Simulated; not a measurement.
# Li3CaPb2, PBE: a self-consistent calculation at fixed positions

Program: an electronic-structure code (development build), plane waves with its own PAW datasets. The cell is a known structure type with other elements put in, at an estimated volume, with no exact symmetry. It was generated, and needn't be a real material.

## Input

Lengths are in Å, energies in eV and positions fractional. Keys for the starting density, mixing and convergence are left out.

```yaml
crystal:
  lattice:
    - [2.36963832, 4.10710541, -0.00181779]
    - [-2.37509979, 4.11025786, -0.00278707]
    - [0.00154882, -0.0042486, 7.5790952]
  atoms:
    - { symbol: Li, position: [0.352585, 0.341462, 0.647634] }
    - { symbol: Li, position: [0.676963, 0.669439, 0.35888] }
    - { symbol: Li, position: [0.008265, 0.996862, 0.520495] }
    - { symbol: Ca, position: [0.057196, 0.944919, 0.053413] }
    - { symbol: Pb, position: [0.272468, 0.353081, 0.287883] }
    - { symbol: Pb, position: [0.728203, 0.610036, 0.750151] }
kpoints:
  mp_grid: { grid: [5, 5, 3], shift: [0.0, 0.0, 0.5] }
magnetization:
  spin_polarized: false
scf:
  occupations: { method: fermi_dirac, width: 0.0802 }
hamiltonian:
  pseudopotentials: { kind: paw }
  xc: pbe
basis:
  ecutwfc: 420
```

## Result

- Free energy: -26245.2578 eV per cell, -4374.2096 eV per atom (its zero depends on the PAW datasets)
- Energy extrapolated to zero smearing: -26245.2220 eV per cell
- Valence electrons: 47
- k-points at the start of the run: 38
- Spin: not polarised

Electrons near each atom are the smooth valence density's integral over a sphere (radii in Å: Li 1.40, Ca 1.40, Pb 1.40). The spheres may overlap, only waves up to 11 Å⁻¹ are summed, and the values aren't ionic charges.

| Atom | Electrons |
|---|---|
| Li 1 | 2.75 |
| Li 2 | 2.79 |
| Li 3 | 2.56 |
| Ca 4 | 8.37 |
| Pb 5 | 12.16 |
| Pb 6 | 12.05 |

Long-wave Fourier components of the smooth valence density, as its integral over the cell times exp(-iG·r), in electrons:

| h k l | d, Å | Re | Im |
|---|---|---|---|
| 0 0 1 | 7.579 | -0.62 | -2.16 |
| 0 1 0 | 4.111 | -7.02 | 0.90 |
| 1 1 0 | 4.109 | -4.95 | -1.25 |
| 1 0 0 | 4.107 | 3.69 | -2.38 |
| 0 0 2 | 3.789 | -11.4 | -0.30 |
| 0 1 -1 | 3.615 | 15.3 | 7.02 |
| 1 1 -1 | 3.614 | -4.20 | -1.51 |
| 0 1 1 | 3.612 | -2.89 | 0.12 |
| 1 0 -1 | 3.611 | 20.6 | 1.88 |
| 1 1 1 | 3.610 | 17.4 | -1.64 |
| 1 0 1 | 3.610 | -10.1 | -2.11 |
| 0 1 -2 | 2.788 | 14.3 | 7.28 |
| 1 1 -2 | 2.787 | 13.3 | 7.55 |
| 1 0 -2 | 2.785 | 8.73 | 1.52 |

This state isn't known to be the ground state.
